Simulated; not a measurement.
# EuPd, a composed functional: a self-consistent calculation at fixed positions

Program: an electronic-structure code (development build), plane waves with its own PAW datasets. The system is an isolated atom, molecule or cluster in a periodic box.

## Input

Lengths are in Å, energies in eV and positions fractional. Keys for the starting density, mixing and convergence are left out.

```yaml
crystal:
  lattice:
    - [9.154826, 0.0, 0.0]
    - [0.0, 13.113389, 0.0]
    - [0.0, 0.0, 11.642765]
  atoms:
    - { symbol: Eu, position: [0.470184, 0.809478, 0.91467] }
    - { symbol: Pd, position: [0.419806, 0.592781, 0.966703] }
kpoints:
  mp_grid: { grid: [1, 1, 1], shift: [0.0, 0.0, 0.0] }
magnetization:
  spin_polarized: false
scf:
  occupations: { method: fermi_dirac }
  lower_state_search: "off"
hamiltonian:
  pseudopotentials: { kind: paw }
  xc: { exchange: { rpw86: 0.41, slater: 0.59 }, correlation: lda }
basis:
  ecutwfc: 420
```

## Result

- Free energy: -15629.9750 eV per cell, -7814.9875 eV per atom (its zero depends on the PAW datasets)
- Energy extrapolated to zero smearing: -15629.4683 eV per cell
- Valence electrons: 35
- k-points at the start of the run: 1
- Spin: not polarised

Electrons near each atom are the smooth valence density's integral over a sphere (radii in Å: Eu 1.40, Pd 1.40). The spheres may overlap, only waves up to 11 Å⁻¹ are summed, and the values aren't ionic charges.

| Atom | Electrons |
|---|---|
| Eu 1 | 14.70 |
| Pd 2 | 17.01 |

Long-wave Fourier components of the smooth valence density, as its integral over the cell times exp(-iG·r), in electrons:

| h k l | d, Å | Re | Im |
|---|---|---|---|
| 0 1 0 | 13.113 | -9.07 | 24.8 |
| 0 0 1 | 11.643 | 31.0 | 11.8 |
| 1 0 0 | 9.155 | -30.3 | -11.2 |
| 0 1 1 | 8.706 | -18.5 | 21.5 |
| 0 1 -1 | 8.706 | -0.01 | 21.8 |
| 1 1 0 | 7.506 | 14.1 | -16.1 |
| 1 -1 0 | 7.506 | -0.12 | 27.6 |
| 1 0 1 | 7.197 | -23.7 | -20.7 |
| 1 0 -1 | 7.197 | -29.9 | 0.21 |
| 0 2 0 | 6.557 | -4.26 | -5.59 |
| 1 1 1 | 6.309 | 21.1 | -11.4 |
| 1 1 -1 | 6.309 | 6.25 | -15.5 |
| 1 -1 1 | 6.309 | -8.36 | 22.3 |
| 1 -1 -1 | 6.309 | 10.0 | 26.9 |

This state isn't known to be the ground state.
